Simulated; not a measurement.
# Pb2Pt2Br2, LDA: a self-consistent calculation at fixed positions

Program: an electronic-structure code (development build), plane waves with its own PAW datasets. The cell is a known structure type with other elements put in, then strained and with its atoms displaced. It was generated, and needn't be a real material.

## Input

Lengths are in Å, energies in eV and positions fractional. Keys for the starting density, mixing and convergence are left out.

```yaml
crystal:
  lattice:
    - [4.277075, 0.016671, -0.013388]
    - [0.016671, 4.274538, 0.015819]
    - [-0.024309, 0.028723, 7.769244]
  atoms:
    - { symbol: Pb, position: [0.052456, 0.511727, 0.189716] }
    - { symbol: Pb, position: [0.51419, 0.007112, 0.802431] }
    - { symbol: Pt, position: [0.013329, 0.986374, 0.989967] }
    - { symbol: Pt, position: [0.480573, 0.494086, 0.986451] }
    - { symbol: Br, position: [0.989109, 0.530664, 0.664947] }
    - { symbol: Br, position: [0.512486, 0.992339, 0.347153] }
kpoints:
  mp_grid: { grid: [4, 4, 3], shift: [0.5, 0.0, 0.0] }
magnetization:
  spin_polarized: false
scf:
  occupations: { method: fermi_dirac }
  lower_state_search: "off"
hamiltonian:
  pseudopotentials: { kind: paw }
  xc: lda
basis:
  ecutwfc: 420
```

## Result

- Free energy: -53081.3854 eV per cell, -8846.8976 eV per atom (its zero depends on the PAW datasets)
- Energy extrapolated to zero smearing: -53081.3172 eV per cell
- Valence electrons: 78
- k-points at the start of the run: 24
- Spin: not polarised

Electrons near each atom are the smooth valence density's integral over a sphere (radii in Å: Pb 1.40, Pt 1.40, Br 1.40). The spheres may overlap, only waves up to 11 Å⁻¹ are summed, and the values aren't ionic charges.

| Atom | Electrons |
|---|---|
| Pb 1 | 12.27 |
| Pb 2 | 12.31 |
| Pt 3 | 17.16 |
| Pt 4 | 17.21 |
| Br 5 | 5.98 |
| Br 6 | 5.96 |

Long-wave Fourier components of the smooth valence density, as its integral over the cell times exp(-iG·r), in electrons:

| h k l | d, Å | Re | Im |
|---|---|---|---|
| 0 0 1 | 7.769 | 35.0 | 2.90 |
| 1 0 0 | 4.277 | -0.44 | -4.52 |
| 0 1 0 | 4.274 | 0.07 | 2.04 |
| 0 0 2 | 3.885 | 8.59 | 3.46 |
| 0 1 1 | 3.757 | -0.26 | 10.3 |
| 1 0 -1 | 3.757 | 3.83 | 6.33 |
| 1 0 1 | 3.737 | -2.66 | -13.9 |
| 0 1 -1 | 3.733 | -1.20 | -9.80 |
| 1 1 0 | 3.035 | 1.65 | 6.20 |
| 1 -1 0 | 3.012 | 1.33 | 0.93 |
| 0 1 2 | 2.885 | 0.74 | 13.7 |
| 1 0 -2 | 2.885 | 2.14 | 13.1 |
| 1 0 2 | 2.866 | -1.22 | -15.2 |
| 0 1 -2 | 2.864 | -0.93 | -13.3 |

This state isn't known to be the ground state.
